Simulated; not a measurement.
# Zn4Tb4, PBE +U: a self-consistent calculation at fixed positions

Program: an electronic-structure code (development build), plane waves with its own PAW datasets. The cell is strained, with displaced atoms. It was generated, and needn't be a real material.

## Input

Lengths are in Å, energies in eV and positions fractional. Keys for the starting density, mixing and convergence are left out.

```yaml
crystal:
  lattice:
    - [3.572091, 3.58097, -3.604819]
    - [-3.597862, 3.505497, 3.503575]
    - [3.598018, -0.063508, 3.567239]
  atoms:
    - { symbol: Zn, position: [0.27786, 0.204579, 0.506081] }
    - { symbol: Zn, position: [0.751945, 0.795676, 0.435874] }
    - { symbol: Zn, position: [0.473001, 0.009471, 0.971342] }
    - { symbol: Zn, position: [0.035032, 0.54091, 0.999231] }
    - { symbol: Tb, position: [0.930706, 0.962409, 0.001851], spin: 6.0 }
    - { symbol: Tb, position: [0.468423, 0.44042, 0.961546], spin: 6.0 }
    - { symbol: Tb, position: [0.74482, 0.256733, 0.477697], spin: 6.0 }
    - { symbol: Tb, position: [0.208855, 0.698141, 0.509807], spin: 6.0 }
kpoints:
  mp_grid: { grid: [3, 3, 4], shift: [0.0, 0.0, 0.5] }
magnetization:
  spin_polarized: true
scf:
  occupations: { method: fermi_dirac }
hamiltonian:
  pseudopotentials: { kind: paw }
  xc: pbe
  hubbard:
    projectors: all-electron-ortho-atomic
    sites: [{ species: Tb, l: f, u: 8.18, j: 0.54 }]
basis:
  ecutwfc: 420
```

## Result

- Free energy: -53050.8314 eV per cell, -6631.3539 eV per atom (its zero depends on the PAW datasets)
- Energy extrapolated to zero smearing: -53050.7435 eV per cell
- Valence electrons: 124
- k-points at the start of the run: 18
- Spin: collinear
- Total spin moment of the cell: about 26.3 μB

Electrons near each atom are the smooth valence density's integral over a sphere (radii in Å: Zn 1.40, Tb 1.40). The spheres may overlap, only waves up to 11 Å⁻¹ are summed, and the values aren't ionic charges. The spin moments are the program's own, from other spheres that don't overlap.

| Atom | Electrons | Spin moment, μB |
|---|---|---|
| Zn 1 | 11.29 | 0.02 |
| Zn 2 | 11.34 | 0.02 |
| Zn 3 | 11.30 | 0.01 |
| Zn 4 | 11.34 | 0.03 |
| Tb 5 | 16.79 | 6.12 |
| Tb 6 | 16.79 | 6.15 |
| Tb 7 | 16.76 | 6.20 |
| Tb 8 | 16.76 | 6.16 |

Long-wave Fourier components of the smooth valence density, as its integral over the cell times exp(-iG·r), in electrons:

| h k l | d, Å | Re | Im |
|---|---|---|---|
| 1 0 0 | 5.841 | 0.56 | 0.16 |
| 0 1 0 | 5.758 | 1.25 | -0.88 |
| 0 0 1 | 5.065 | 0.42 | 0.53 |
| 1 -1 0 | 5.048 | -1.67 | -4.34 |
| 1 0 -1 | 3.857 | -9.88 | 4.54 |
| 0 1 -1 | 3.852 | -1.78 | 4.26 |
| 1 0 1 | 3.797 | 5.79 | -5.06 |
| 0 1 1 | 3.756 | 3.34 | -1.09 |
| 1 -1 1 | 3.591 | 18.2 | -1.10 |
| 1 -1 -1 | 3.560 | 14.2 | 0.76 |
| 1 1 0 | 3.542 | 9.21 | 27.0 |
| 2 -1 0 | 3.058 | -11.0 | 12.7 |
| 1 -2 0 | 3.022 | 17.7 | 3.90 |
| 1 1 -1 | 2.938 | -1.85 | 5.98 |

This state isn't known to be the ground state. An open f shell has many self-consistent states, and a run often ends in a higher one.
